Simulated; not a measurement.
# CaCN2, PBE: a self-consistent calculation at fixed positions

Program: an electronic-structure code (development build), plane waves with its own PAW datasets. The cell is strained, with displaced atoms. It was generated, and needn't be a real material. It carries a charge of -1 e.

## Input

Lengths are in Å, energies in eV and positions fractional. Keys for the starting density, mixing and convergence are left out.

```yaml
crystal:
  lattice:
    - [1.353795, -3.480861, 0.005078]
    - [0.008297, 2.030062, -3.062891]
    - [3.615066, 3.524965, 0.009945]
  atoms:
    - { symbol: Ca, position: [0.917199, 0.926969, 0.93931], spin: 0.25 }
    - { symbol: C, position: [0.467116, 0.401383, 0.504698], spin: 0.25 }
    - { symbol: "N", position: [0.350215, 0.679025, 0.108831], spin: 0.25 }
    - { symbol: "N", position: [0.654888, 0.359034, 0.896896], spin: 0.25 }
kpoints:
  mp_grid: { grid: [6, 6, 4], shift: [0.0, 0.5, 0.5] }
magnetization:
  spin_polarized: true
scf:
  occupations: { method: fermi_dirac, width: 0.0855 }
hamiltonian:
  pseudopotentials: { kind: paw }
  xc: pbe
basis:
  ecutwfc: 420
total_charge: -1.0
```

## Result

- Free energy: -2820.5590 eV per cell, -705.1398 eV per atom (its zero depends on the PAW datasets)
- Energy extrapolated to zero smearing: -2820.5292 eV per cell
- Valence electrons: 25
- k-points at the start of the run: 72
- Spin: collinear, with every site's spin moment under 0.01 μB

Electrons near each atom are the smooth valence density's integral over a sphere (radii in Å: Ca 1.40, C 1.06, N 1.02). The spheres may overlap, only waves up to 11 Å⁻¹ are summed, and the values aren't ionic charges.

| Atom | Electrons |
|---|---|
| Ca 1 | 9.72 |
| C 2 | 3.39 |
| N 3 | 4.72 |
| N 4 | 4.87 |

Long-wave Fourier components of the smooth valence density, as the integral over the cell of the density times exp(-iG·r), in electrons:

| h k l | d, Å | Re | Im |
|---|---|---|---|
| 0 0 1 | 4.519 | 10.6 | 2.75 |
| 1 -1 -1 | 3.152 | -2.54 | -1.70 |
| 1 0 0 | 3.105 | -1.19 | 2.53 |
| 0 1 0 | 3.062 | -0.27 | 1.64 |
| 1 0 -1 | 2.911 | 7.98 | 1.31 |
| 1 -1 0 | 2.885 | 4.98 | -0.83 |
| 0 1 1 | 2.865 | 5.99 | 5.22 |
| 1 -1 -2 | 2.363 | -0.15 | -4.27 |
| 1 0 1 | 2.310 | -0.71 | 3.98 |
| 0 1 -1 | 2.298 | 0.64 | 1.85 |
| 0 0 2 | 2.259 | 5.98 | 2.96 |
| 1 0 -2 | 2.084 | 5.53 | -1.26 |
| 0 1 2 | 2.063 | 3.34 | 2.42 |
| 1 -1 1 | 2.052 | 3.50 | 2.33 |

This state isn't known to be the ground state.
